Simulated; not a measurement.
# In4Ir2Eu2, PBE: a self-consistent calculation at fixed positions

Program: an electronic-structure code (development build), plane waves with its own PAW datasets. The cell is a known structure type with other elements put in, then strained and with its atoms displaced. It was generated, and needn't be a real material.

## Input

Lengths are in Å, energies in eV and positions fractional. Keys for the starting density, mixing and convergence are left out.

```yaml
crystal:
  lattice:
    - [4.661294, 0.015688, -0.012288]
    - [2.312122, -5.457955, -0.017537]
    - [0.01978, -0.015531, -7.509464]
  atoms:
    - { symbol: In, position: [0.323934, 0.27177, 0.916953] }
    - { symbol: In, position: [0.695487, 0.683811, 0.431624] }
    - { symbol: In, position: [0.680256, 0.800355, 0.05607] }
    - { symbol: In, position: [0.343765, 0.222641, 0.545815] }
    - { symbol: Ir, position: [0.798785, 0.409199, 0.756356] }
    - { symbol: Ir, position: [0.205662, 0.590117, 0.26949] }
    - { symbol: Eu, position: [0.0736, 0.775312, 0.727352] }
    - { symbol: Eu, position: [0.873234, 0.195645, 0.235662] }
kpoints:
  mp_grid: { grid: [4, 4, 3], shift: [0.5, 0.5, 0.5] }
magnetization:
  spin_polarized: false
scf:
  occupations: { method: fermi_dirac }
  lower_state_search: "off"
hamiltonian:
  pseudopotentials: { kind: paw }
  xc: pbe
basis:
  ecutwfc: 420
```

## Result

- Free energy: -63783.7559 eV per cell, -7972.9695 eV per atom (its zero depends on the PAW datasets)
- Energy extrapolated to zero smearing: -63782.8801 eV per cell
- Valence electrons: 120
- k-points at the start of the run: 24
- Spin: not polarised

Electrons near each atom are the smooth valence density's integral over a sphere (radii in Å: In 1.40, Ir 1.40, Eu 1.40). The spheres may overlap, only waves up to 11 Å⁻¹ are summed, and the values aren't ionic charges.

| Atom | Electrons |
|---|---|
| In 1 | 11.65 |
| In 2 | 11.70 |
| In 3 | 11.54 |
| In 4 | 11.54 |
| Ir 5 | 15.87 |
| Ir 6 | 15.88 |
| Eu 7 | 14.77 |
| Eu 8 | 14.73 |

Long-wave Fourier components of the smooth valence density, as its integral over the cell times exp(-iG·r), in electrons:

| h k l | d, Å | Re | Im |
|---|---|---|---|
| 0 0 1 | 7.509 | -2.80 | 0.26 |
| 0 1 0 | 5.466 | -18.2 | -0.60 |
| 0 1 1 | 4.428 | 9.37 | -4.45 |
| 0 1 -1 | 4.410 | 0.11 | -0.68 |
| 1 0 0 | 4.298 | 10.2 | 4.43 |
| 1 1 0 | 4.277 | -8.00 | 6.39 |
| 0 0 2 | 3.755 | -21.1 | 2.49 |
| 1 0 1 | 3.736 | 2.11 | 5.16 |
| 1 1 1 | 3.727 | 1.33 | -2.38 |
| 1 0 -1 | 3.725 | -3.16 | 1.79 |
| 1 1 -1 | 3.706 | -3.85 | 6.09 |
| 0 1 2 | 3.101 | 14.8 | -9.52 |
| 0 1 -2 | 3.089 | 10.7 | 9.40 |
| 1 -1 0 | 2.880 | 3.37 | -3.21 |

This state isn't known to be the ground state.
